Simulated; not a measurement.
# Mg8Na7Sb8, PBE: a self-consistent calculation at fixed positions

Program: an electronic-structure code (development build), plane waves with its own PAW datasets. The cell is a crystal's, with a point defect. It was generated, and needn't be a real material.

## Input

Lengths are in Å, energies in eV and positions fractional. Keys for the starting density, mixing and convergence are left out.

```yaml
crystal:
  lattice:
    - [4.80752, 4.877571, -7.505255]
    - [0.297672, 9.367986, -0.054499]
    - [4.506082, 0.104094, 7.385067]
  atoms:
    - { symbol: Mg, position: [0.005782, 0.003598, 0.019753] }
    - { symbol: Mg, position: [0.006199, 0.496871, 0.008543] }
    - { symbol: Mg, position: [0.503699, 0.246914, 0.510726] }
    - { symbol: Mg, position: [0.503107, 0.743296, 0.503776] }
    - { symbol: Mg, position: [0.244361, 0.132957, 0.245574] }
    - { symbol: Mg, position: [0.254993, 0.624521, 0.249849] }
    - { symbol: Mg, position: [0.758354, 0.366021, 0.750144] }
    - { symbol: Mg, position: [0.742603, 0.886545, 0.744] }
    - { symbol: Na, position: [0.435629, 0.282847, 0.079968] }
    - { symbol: Na, position: [0.430903, 0.792073, 0.060526] }
    - { symbol: Na, position: [0.93886, 0.040046, 0.572413] }
    - { symbol: Na, position: [0.320231, 0.082909, 0.683144] }
    - { symbol: Na, position: [0.31864, 0.596964, 0.675482] }
    - { symbol: Na, position: [0.825339, 0.339562, 0.175744] }
    - { symbol: Na, position: [0.823925, 0.841198, 0.183246] }
    - { symbol: Sb, position: [0.142478, 0.432205, 0.366976] }
    - { symbol: Sb, position: [0.147595, 0.911981, 0.377027] }
    - { symbol: Sb, position: [0.634622, 0.179321, 0.864728] }
    - { symbol: Sb, position: [0.638324, 0.68941, 0.868534] }
    - { symbol: Sb, position: [0.104799, 0.197937, 0.887202] }
    - { symbol: Sb, position: [0.117874, 0.695687, 0.891785] }
    - { symbol: Sb, position: [0.603302, 0.458652, 0.373682] }
    - { symbol: Sb, position: [0.609746, 0.951356, 0.390155] }
kpoints:
  mp_grid: { grid: [3, 3, 3], shift: [0.0, 0.5, 0.5] }
magnetization:
  spin_polarized: false
scf:
  occupations: { method: gaussian, width: 0.1543 }
  lower_state_search: "off"
hamiltonian:
  pseudopotentials: { kind: paw }
  xc: pbe
basis:
  ecutwfc: 420
```

## Result

- Free energy: -77681.4312 eV per cell, -3377.4535 eV per atom (its zero depends on the PAW datasets)
- Energy extrapolated to zero smearing: -77681.3806 eV per cell
- Valence electrons: 263
- k-points at the start of the run: 14
- Spin: not polarised

Electrons near each atom are the smooth valence density's integral over a sphere (radii in Å: Mg 1.40, Na 1.40, Sb 1.40). The spheres may overlap, only waves up to 11 Å⁻¹ are summed, and the values aren't ionic charges.

| Atom | Electrons |
|---|---|
| Mg 1 | 8.97 |
| Mg 2 | 8.95 |
| Mg 3 | 8.99 |
| Mg 4 | 8.96 |
| Mg 5 | 8.96 |
| Mg 6 | 9.03 |
| Mg 7 | 8.93 |
| Mg 8 | 8.97 |
| Na 9 | 8.23 |
| Na 10 | 8.25 |
| Na 11 | 8.23 |
| Na 12 | 8.22 |
| Na 13 | 8.24 |
| Na 14 | 8.21 |
| Na 15 | 8.22 |
| Sb 16 | 13.21 |
| Sb 17 | 13.27 |
| Sb 18 | 13.25 |
| Sb 19 | 13.22 |
| Sb 20 | 13.25 |
| Sb 21 | 13.20 |
| Sb 22 | 13.23 |
| Sb 23 | 13.22 |

Long-wave Fourier components of the smooth valence density, as its integral over the cell times exp(-iG·r), in electrons:

| h k l | d, Å | Re | Im |
|---|---|---|---|
| 1 1 0 | 8.262 | 9.30 | 1.59 |
| 1 0 0 | 7.861 | -8.63 | -5.84 |
| 0 1 0 | 7.832 | 8.90 | -0.74 |
| 0 0 1 | 7.723 | 7.62 | -4.62 |
| 1 0 -1 | 7.430 | 52.8 | 8.20 |
| 0 1 1 | 6.413 | -5.44 | 6.37 |
| 1 1 -1 | 6.282 | -8.86 | -5.71 |
| 1 1 1 | 5.164 | -6.67 | -0.57 |
| 2 1 -1 | 4.926 | -6.12 | -6.36 |
| 0 1 -1 | 4.890 | -8.13 | -7.38 |
| 1 -1 -1 | 4.795 | -2.06 | -2.58 |
| 2 1 0 | 4.695 | 7.33 | -0.47 |
| 1 2 0 | 4.676 | -7.69 | 3.86 |
| 1 0 1 | 4.575 | 7.49 | 1.44 |

This state isn't known to be the ground state.
